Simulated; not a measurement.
# Pb3Lu, r2SCAN: a self-consistent calculation at fixed positions

Program: an electronic-structure code (development build), plane waves with its own PAW datasets. The cell is a known structure type with other elements put in, at an estimated volume. It was generated, and needn't be a real material.

## Input

Lengths are in Å, energies in eV and positions fractional. Keys for the starting density, mixing and convergence are left out.

```yaml
crystal:
  lattice:
    - [4.775886, 0.0, 0.0]
    - [0.0, 4.775886, 0.0]
    - [0.0, 0.0, 4.775886]
  atoms:
    - { symbol: Pb, position: [0.0, 0.5, 0.5] }
    - { symbol: Pb, position: [0.5, 0.0, 0.5] }
    - { symbol: Pb, position: [0.5, 0.5, 0.0] }
    - { symbol: Lu, position: [0.0, 0.0, 0.0] }
kpoints:
  mp_grid: { grid: [4, 4, 4], shift: [0.0, 0.0, 0.0] }
magnetization:
  spin_polarized: false
scf:
  occupations: { method: methfessel_paxton, width: 0.0266 }
  lower_state_search: "off"
hamiltonian:
  pseudopotentials: { kind: paw }
  xc: r2scan
basis:
  ecutwfc: 500
```

## Result

- Free energy: -50507.1407 eV per cell, -12626.7852 eV per atom (its zero depends on the PAW datasets)
- Energy extrapolated to zero smearing: -50507.1405 eV per cell
- Valence electrons: 67
- k-points at the start of the run: 10
- Spin: not polarised

Electrons near each atom are the smooth valence density's integral over a sphere (radii in Å: Pb 1.40, Lu 1.40). The spheres may overlap, only waves up to 11 Å⁻¹ are summed, and the values aren't ionic charges.

| Atom | Electrons |
|---|---|
| Pb 1 | 12.10 |
| Pb 2 | 12.10 |
| Pb 3 | 12.10 |
| Lu 4 | 22.74 |

Long-wave Fourier components of the smooth valence density, as its integral over the cell times exp(-iG·r), in electrons:

| h k l | d, Å | Re | Im |
|---|---|---|---|
| 0 0 1 | 4.776 | 10.3 | 0.00 |
| 0 1 0 | 4.776 | 10.3 | 0.00 |
| 1 0 0 | 4.776 | 10.3 | 0.00 |
| 0 1 1 | 3.377 | 9.74 | 0.00 |
| 0 1 -1 | 3.377 | 9.74 | 0.00 |
| 1 0 1 | 3.377 | 9.74 | 0.00 |
| 1 0 -1 | 3.377 | 9.74 | 0.00 |
| 1 1 0 | 3.377 | 9.74 | 0.00 |
| 1 -1 0 | 3.377 | 9.74 | 0.00 |
| 1 1 1 | 2.757 | 36.7 | 0.00 |
| 1 1 -1 | 2.757 | 36.7 | 0.00 |
| 1 -1 1 | 2.757 | 36.7 | 0.00 |
| 1 -1 -1 | 2.757 | 36.7 | 0.00 |
| 0 0 2 | 2.388 | 31.6 | 0.00 |

This state isn't known to be the ground state.
